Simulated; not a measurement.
# NiO3Bi, PBE +U: a self-consistent calculation at fixed positions

Program: an electronic-structure code (development build), plane waves with its own PAW datasets. The cell is a known structure type with other elements put in, at an estimated volume. It was generated, and needn't be a real material.

## Input

Lengths are in Å, energies in eV and positions fractional. Keys for the starting density, mixing and convergence are left out.

```yaml
crystal:
  lattice:
    - [3.89120527, 0.0, 0.0]
    - [0.0, 3.89120527, 0.0]
    - [0.0, 0.0, 3.89120527]
  atoms:
    - { symbol: Ni, position: [0.0, 0.0, 0.0], spin: 3.0 }
    - { symbol: O, position: [0.5, 0.0, 0.0] }
    - { symbol: O, position: [0.0, 0.5, 0.0] }
    - { symbol: O, position: [0.0, 0.0, 0.5] }
    - { symbol: Bi, position: [0.5, 0.5, 0.5] }
kpoints:
  mp_grid: { grid: [5, 5, 5], shift: [0.0, 0.0, 0.0] }
magnetization:
  spin_polarized: true
scf:
  occupations: { method: fermi_dirac, width: 0.077 }
hamiltonian:
  pseudopotentials: { kind: paw }
  xc: pbe
  hubbard:
    projectors: all-electron-ortho-atomic
    sites: [{ species: Ni, l: d, u_eff: 3.57 }]
basis:
  ecutwfc: 420
```

## Result

- Free energy: -19933.6493 eV per cell, -3986.7299 eV per atom (its zero depends on the PAW datasets)
- Energy extrapolated to zero smearing: -19933.6373 eV per cell
- Valence electrons: 51
- k-points at the start of the run: 10
- Spin: collinear
- Total spin moment of the cell: about 1.0 μB

Electrons near each atom are the smooth valence density's integral over a sphere (radii in Å: Ni 1.38, O 0.95, Bi 1.40). The spheres may overlap, only waves up to 11 Å⁻¹ are summed, and the values aren't ionic charges. The spin moments are the program's own, from other spheres that don't overlap.

| Atom | Electrons | Spin moment, μB |
|---|---|---|
| Ni 1 | 18.41 | 1.13 |
| O 2 | 5.60 | -0.06 |
| O 3 | 5.60 | -0.06 |
| O 4 | 5.60 | -0.06 |
| Bi 5 | 12.34 | 0.00 |

Eigenvalues of the Hubbard occupation matrices (spin up; spin down):

- Ni 1 3d: 0.84 0.84 1.00 1.00 1.00; 0.27 0.27 1.00 1.00 1.00

Long-wave Fourier components of the smooth valence density, as the integral over the cell of the density times exp(-iG·r), in electrons:

| h k l | d, Å | Re | Im |
|---|---|---|---|
| 0 0 1 | 3.891 | 10.2 | 0.00 |
| 0 1 0 | 3.891 | 10.2 | 0.00 |
| 1 0 0 | 3.891 | 10.2 | 0.00 |
| 0 1 1 | 2.752 | 15.7 | 0.00 |
| 0 1 -1 | 2.752 | 15.7 | 0.00 |
| 1 0 1 | 2.752 | 15.7 | 0.00 |
| 1 0 -1 | 2.752 | 15.7 | 0.00 |
| 1 1 0 | 2.752 | 15.7 | 0.00 |
| 1 -1 0 | 2.752 | 15.7 | 0.00 |
| 1 1 1 | 2.247 | -4.44 | 0.00 |
| 1 1 -1 | 2.247 | -4.44 | 0.00 |
| 1 -1 1 | 2.247 | -4.44 | 0.00 |
| 1 -1 -1 | 2.247 | -4.44 | 0.00 |
| 0 0 2 | 1.946 | 23.0 | 0.00 |

This state isn't known to be the ground state.
